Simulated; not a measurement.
# KTe, r2SCAN: a self-consistent calculation at fixed positions

Program: an electronic-structure code (development build), plane waves with its own PAW datasets. The cell is a known structure type with other elements put in, then strained and with its atoms displaced. It was generated, and needn't be a real material.

## Input

Lengths are in Å, energies in eV and positions fractional. Keys for the starting density, mixing and convergence are left out.

```yaml
crystal:
  lattice:
    - [0.007477, 3.391043, 3.404409]
    - [3.378701, -0.036086, 3.447972]
    - [3.374645, 3.430549, -0.03203]
  atoms:
    - { symbol: K, position: [0.004571, 0.960538, 0.093438] }
    - { symbol: Te, position: [0.501104, 0.484477, 0.473016] }
kpoints:
  mp_grid: { grid: [5, 5, 5], shift: [0.0, 0.0, 0.5] }
magnetization:
  spin_polarized: false
scf:
  occupations: { method: fermi_dirac }
  lower_state_search: "off"
hamiltonian:
  pseudopotentials: { kind: paw }
  xc: r2scan
basis:
  ecutwfc: 500
```

## Result

- Free energy: -8538.0418 eV per cell, -4269.0209 eV per atom (its zero depends on the PAW datasets)
- Energy extrapolated to zero smearing: -8537.9675 eV per cell
- Valence electrons: 25
- k-points at the start of the run: 63
- Spin: not polarised

Electrons near each atom are the smooth valence density's integral over a sphere (radii in Å: K 1.40, Te 1.40). The spheres may overlap, only waves up to 11 Å⁻¹ are summed, and the values aren't ionic charges.

| Atom | Electrons |
|---|---|
| K 1 | 7.89 |
| Te 2 | 14.06 |

Long-wave Fourier components of the smooth valence density, as its integral over the cell times exp(-iG·r), in electrons:

| h k l | d, Å | Re | Im |
|---|---|---|---|
| 0 1 0 | 3.974 | -5.49 | 0.40 |
| 0 0 1 | 3.968 | -6.24 | -5.38 |
| 1 1 1 | 3.920 | -5.35 | -5.16 |
| 1 0 0 | 3.908 | -5.31 | -0.10 |
| 1 1 0 | 3.442 | 15.9 | 2.17 |
| 1 0 1 | 3.428 | 14.9 | -1.52 |
| 0 1 1 | 3.373 | 15.2 | 0.90 |
| 0 1 -1 | 2.456 | 10.4 | 2.46 |
| 1 2 1 | 2.413 | 11.0 | 2.16 |
| 1 1 2 | 2.406 | 9.11 | -0.10 |
| 1 0 -1 | 2.405 | 10.7 | 0.78 |
| 1 -1 0 | 2.403 | 11.2 | -1.86 |
| 2 1 1 | 2.402 | 10.9 | 0.35 |
| 1 2 0 | 2.085 | -3.31 | 0.27 |

This state isn't known to be the ground state.
